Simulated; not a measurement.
# Ba3Hg2S6, a composed functional: a self-consistent calculation at fixed positions

Program: an electronic-structure code (development build), plane waves with its own PAW datasets. The cell is a crystal's, with a point defect. It was generated, and needn't be a real material.

## Input

Lengths are in Å, energies in eV and positions fractional. Keys for the starting density, mixing and convergence are left out.

```yaml
crystal:
  lattice:
    - [-0.037157, 4.951865, -0.036698]
    - [4.952842, -0.037157, -0.001689]
    - [2.462151, 2.550973, -12.522572]
  atoms:
    - { symbol: Ba, position: [0.000148, 0.99463, 0.998728] }
    - { symbol: Ba, position: [0.176471, 0.180179, 0.637189] }
    - { symbol: Ba, position: [0.820019, 0.814949, 0.362286] }
    - { symbol: Hg, position: [0.409598, 0.39161, 0.194104] }
    - { symbol: Hg, position: [0.596861, 0.60197, 0.800847] }
    - { symbol: S, position: [0.903829, 0.416033, 0.192733] }
    - { symbol: S, position: [0.411438, 0.900768, 0.19097] }
    - { symbol: S, position: [0.581619, 0.097081, 0.811225] }
    - { symbol: S, position: [0.307849, 0.307684, 0.397289] }
    - { symbol: S, position: [0.691103, 0.699049, 0.606007] }
    - { symbol: S, position: [0.481582, 0.506891, 0.999814] }
kpoints:
  mp_grid: { grid: [4, 4, 2], shift: [0.5, 0.5, 0.0] }
magnetization:
  spin_polarized: false
scf:
  occupations: { method: fermi_dirac, width: 0.0789 }
  lower_state_search: "off"
hamiltonian:
  pseudopotentials: { kind: paw }
  xc: { exchange: pbe, correlation: pbe }
basis:
  ecutwfc: 420
```

## Result

- Free energy: -50898.5017 eV per cell, -4627.1365 eV per atom (its zero depends on the PAW datasets)
- Energy extrapolated to zero smearing: -50898.4642 eV per cell
- Valence electrons: 106
- k-points at the start of the run: 16
- Spin: not polarised

Electrons near each atom are the smooth valence density's integral over a sphere (radii in Å: Ba 1.40, Hg 1.40, S 1.32). The spheres may overlap, only waves up to 11 Å⁻¹ are summed, and the values aren't ionic charges.

| Atom | Electrons |
|---|---|
| Ba 1 | 7.30 |
| Ba 2 | 7.32 |
| Ba 3 | 7.33 |
| Hg 4 | 18.82 |
| Hg 5 | 18.73 |
| S 6 | 5.36 |
| S 7 | 5.35 |
| S 8 | 5.37 |
| S 9 | 5.26 |
| S 10 | 5.30 |
| S 11 | 5.32 |

Long-wave Fourier components of the smooth valence density, as its integral over the cell times exp(-iG·r), in electrons:

| h k l | d, Å | Re | Im |
|---|---|---|---|
| 0 0 1 | 12.502 | 12.8 | -5.17 |
| 0 0 2 | 6.251 | -25.9 | -4.02 |
| 1 0 1 | 4.871 | -25.4 | -3.16 |
| 0 1 1 | 4.859 | -19.0 | 2.49 |
| 0 1 0 | 4.857 | -18.4 | -2.18 |
| 1 0 0 | 4.843 | -27.3 | 2.64 |
| 1 0 2 | 4.285 | 8.37 | -4.77 |
| 0 1 2 | 4.259 | 4.53 | 4.15 |
| 0 1 -1 | 4.256 | 6.34 | -3.83 |
| 1 0 -1 | 4.229 | 5.84 | 3.43 |
| 0 0 3 | 4.167 | -14.7 | 0.85 |
| 1 0 3 | 3.545 | 33.0 | 0.42 |
| 1 -1 0 | 3.528 | 41.0 | -1.00 |
| 0 1 3 | 3.520 | 25.9 | 3.00 |

This state isn't known to be the ground state.
